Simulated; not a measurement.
# InAg, PBE with spin-orbit coupling: a self-consistent calculation at fixed positions

Program: an electronic-structure code (development build), plane waves with its own PAW datasets. The cell is a known structure type with other elements put in, at an estimated volume. It was generated, and needn't be a real material.

## Input

Lengths are in Å, energies in eV and positions fractional. Keys for the starting density, mixing and convergence are left out.

```yaml
crystal:
  lattice:
    - [3.41894, 0.0, 0.0]
    - [0.0, 3.41894, 0.0]
    - [0.0, 0.0, 3.41894]
  atoms:
    - { symbol: In, position: [0.5, 0.5, 0.5] }
    - { symbol: Ag, position: [0.0, 0.0, 0.0] }
kpoints:
  mp_grid: { grid: [5, 5, 5], shift: [0.0, 0.0, 0.0] }
magnetization:
  noncollinear: true
  spin_orbit: true
scf:
  occupations: { method: gaussian, width: 0.2332 }
hamiltonian:
  pseudopotentials: { kind: paw_fr }
  xc: pbe
basis:
  ecutwfc: 420
```

## Result

- Free energy: -13192.5696 eV per cell, -6596.2848 eV per atom (its zero depends on the PAW datasets)
- Energy extrapolated to zero smearing: -13192.5587 eV per cell
- Valence electrons: 32
- k-points at the start of the run: 10
- Spin: spinor wavefunctions, with every site's spin moment under 0.01 μB

Electrons near each atom are the smooth valence density's integral over a sphere (radii in Å: In 1.40, Ag 1.40). The spheres may overlap, only waves up to 11 Å⁻¹ are summed, and the values aren't ionic charges.

| Atom | Electrons |
|---|---|
| In 1 | 11.48 |
| Ag 2 | 18.08 |

Long-wave Fourier components of the smooth valence density, as its integral over the cell times exp(-iG·r), in electrons:

| h k l | d, Å | Re | Im |
|---|---|---|---|
| 0 0 1 | 3.419 | 5.37 | 0.00 |
| 0 1 0 | 3.419 | 5.37 | 0.00 |
| 1 0 0 | 3.419 | 5.37 | 0.00 |
| 0 1 1 | 2.418 | 16.5 | 0.00 |
| 0 1 -1 | 2.418 | 16.5 | 0.00 |
| 1 0 1 | 2.418 | 16.5 | 0.00 |
| 1 0 -1 | 2.418 | 16.5 | 0.00 |
| 1 1 0 | 2.418 | 16.5 | 0.00 |
| 1 -1 0 | 2.418 | 16.5 | 0.00 |
| 1 1 1 | 1.974 | 3.55 | 0.00 |
| 1 1 -1 | 1.974 | 3.55 | 0.00 |
| 1 -1 1 | 1.974 | 3.55 | 0.00 |
| 1 -1 -1 | 1.974 | 3.55 | 0.00 |
| 0 0 2 | 1.710 | 10.2 | 0.00 |

This state isn't known to be the ground state.
